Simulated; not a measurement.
# RbF8Au2, PBE: a self-consistent calculation at fixed positions

Program: an electronic-structure code (development build), plane waves with its own PAW datasets. The cell is a crystal's, with a point defect. It was generated, and needn't be a real material.

## Input

Lengths are in Å, energies in eV and positions fractional. Keys for the starting density, mixing and convergence are left out.

```yaml
crystal:
  lattice:
    - [-0.013201, 6.121854, 0.00074]
    - [6.198592, -0.013201, 0.042367]
    - [3.052077, 3.053617, -5.838611]
  atoms:
    - { symbol: Rb, position: [0.720266, 0.73162, 0.521292] }
    - { symbol: F, position: [0.749071, 0.285666, 0.762395] }
    - { symbol: F, position: [0.281501, 0.457774, 0.755893] }
    - { symbol: F, position: [0.426365, 0.930041, 0.766491] }
    - { symbol: F, position: [0.993671, 0.82756, 0.731143] }
    - { symbol: F, position: [0.754572, 0.595422, 0.242129] }
    - { symbol: F, position: [0.216688, 0.735061, 0.222175] }
    - { symbol: F, position: [0.070209, 0.261538, 0.221281] }
    - { symbol: F, position: [0.563687, 0.053144, 0.232072] }
    - { symbol: Au, position: [0.470534, 0.983364, 0.999773] }
    - { symbol: Au, position: [0.015765, 0.505842, 0.986152] }
kpoints:
  mp_grid: { grid: [4, 3, 3], shift: [0.0, 0.5, 0.5] }
magnetization:
  spin_polarized: false
scf:
  occupations: { method: cold, width: 0.0209 }
  lower_state_search: "off"
hamiltonian:
  pseudopotentials: { kind: paw }
  xc: pbe
basis:
  ecutwfc: 420
```

## Result

- Free energy: -36023.9814 eV per cell, -3274.9074 eV per atom (its zero depends on the PAW datasets)
- Energy extrapolated to zero smearing: -36023.9821 eV per cell
- Valence electrons: 103
- k-points at the start of the run: 19
- Spin: not polarised

Electrons near each atom are the smooth valence density's integral over a sphere (radii in Å: Rb 1.40, F 0.96, Au 1.40). The spheres may overlap, only waves up to 11 Å⁻¹ are summed, and the values aren't ionic charges.

| Atom | Electrons |
|---|---|
| Rb 1 | 7.51 |
| F 2 | 6.60 |
| F 3 | 6.65 |
| F 4 | 6.61 |
| F 5 | 6.55 |
| F 6 | 6.58 |
| F 7 | 6.73 |
| F 8 | 6.63 |
| F 9 | 6.54 |
| Au 10 | 18.04 |
| Au 11 | 17.82 |

Long-wave Fourier components of the smooth valence density, as its integral over the cell times exp(-iG·r), in electrons:

| h k l | d, Å | Re | Im |
|---|---|---|---|
| 0 0 1 | 5.860 | 29.3 | 2.53 |
| 0 1 0 | 5.511 | 0.06 | 10.9 |
| 0 1 1 | 5.448 | 1.05 | -5.40 |
| 1 0 0 | 5.427 | -0.26 | -0.38 |
| 1 0 1 | 5.426 | 2.43 | -12.8 |
| 1 -1 0 | 4.365 | -36.1 | -1.01 |
| 1 1 1 | 4.346 | -32.9 | 6.08 |
| 1 -1 1 | 3.517 | -31.8 | 0.59 |
| 1 1 0 | 3.507 | -30.7 | -2.32 |
| 1 -1 -1 | 3.485 | -34.2 | 0.92 |
| 1 1 2 | 3.474 | -27.9 | -5.56 |
| 0 1 -1 | 3.326 | 0.36 | -4.01 |
| 1 0 -1 | 3.294 | -1.45 | -8.20 |
| 1 0 2 | 3.293 | -1.35 | 1.57 |

This state isn't known to be the ground state.
